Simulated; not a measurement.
# In5Eu, HSE06: a self-consistent calculation at fixed positions

Program: an electronic-structure code (development build), plane waves with its own PAW datasets. The cell is a known structure type with other elements put in, at an estimated volume. It was generated, and needn't be a real material.

## Input

Lengths are in Å, energies in eV and positions fractional. Keys for the starting density, mixing and convergence are left out.

```yaml
crystal:
  lattice:
    - [3.01174, 5.216481, 0.0]
    - [-3.01174, 5.216481, 0.0]
    - [0.0, 0.0, 4.812663]
  atoms:
    - { symbol: In, position: [0.3333, 0.3334, 0.0] }
    - { symbol: In, position: [0.6666, 0.6667, 0.0] }
    - { symbol: Eu, position: [0.0, 0.0, 0.0] }
    - { symbol: In, position: [0.5, 0.5, 0.5] }
    - { symbol: In, position: [0.5, 0.0, 0.5] }
    - { symbol: In, position: [0.0, 0.5, 0.5] }
kpoints:
  mp_grid: { grid: [2, 2, 3], shift: [0, 0, 0] }
magnetization:
  spin_polarized: false
scf:
  occupations: { method: fermi_dirac, width: 0.0745 }
hamiltonian:
  pseudopotentials: { kind: paw }
  xc: hse06
basis:
  ecutwfc: 420
```

## Result

The hybrid ran on the mesh above. Its free energy and density were then corrected to a 4×4×4 mesh, by adding the change that a PBE run showed between the two meshes.

- Free energy: -36769.1820 eV per cell, -6128.1970 eV per atom (its zero depends on the PAW datasets)
- Valence electrons: 82
- Spin: not polarised

Electrons near each atom are the smooth valence density's integral over a sphere (radii in Å: In 1.40, Eu 1.40). The spheres may overlap, only waves up to 11 Å⁻¹ are summed, and the values aren't ionic charges.

| Atom | Electrons |
|---|---|
| In 1 | 11.55 |
| In 2 | 11.55 |
| Eu 3 | 14.54 |
| In 4 | 11.54 |
| In 5 | 11.54 |
| In 6 | 11.54 |

Long-wave Fourier components of the smooth valence density, as its integral over the cell times exp(-iG·r), in electrons:

| h k l | d, Å | Re | Im |
|---|---|---|---|
| 0 1 0 | 5.216 | -7.72 | 0.00 |
| 1 0 0 | 5.216 | -7.72 | 0.00 |
| 1 1 0 | 5.216 | -7.71 | 0.00 |
| 0 0 1 | 4.813 | 2.81 | 0.00 |
| 0 1 1 | 3.537 | 10.8 | 0.00 |
| 0 1 -1 | 3.537 | 10.8 | 0.00 |
| 1 0 1 | 3.537 | 10.8 | 0.00 |
| 1 0 -1 | 3.537 | 10.8 | 0.00 |
| 1 1 1 | 3.537 | 10.8 | 0.00 |
| 1 1 -1 | 3.537 | 10.8 | 0.00 |
| 1 -1 0 | 3.012 | 16.9 | 0.01 |
| 1 2 0 | 3.012 | 16.9 | 0.00 |
| 2 1 0 | 3.012 | 16.9 | 0.00 |
| 0 2 0 | 2.608 | 21.3 | 0.00 |

This state isn't known to be the ground state.
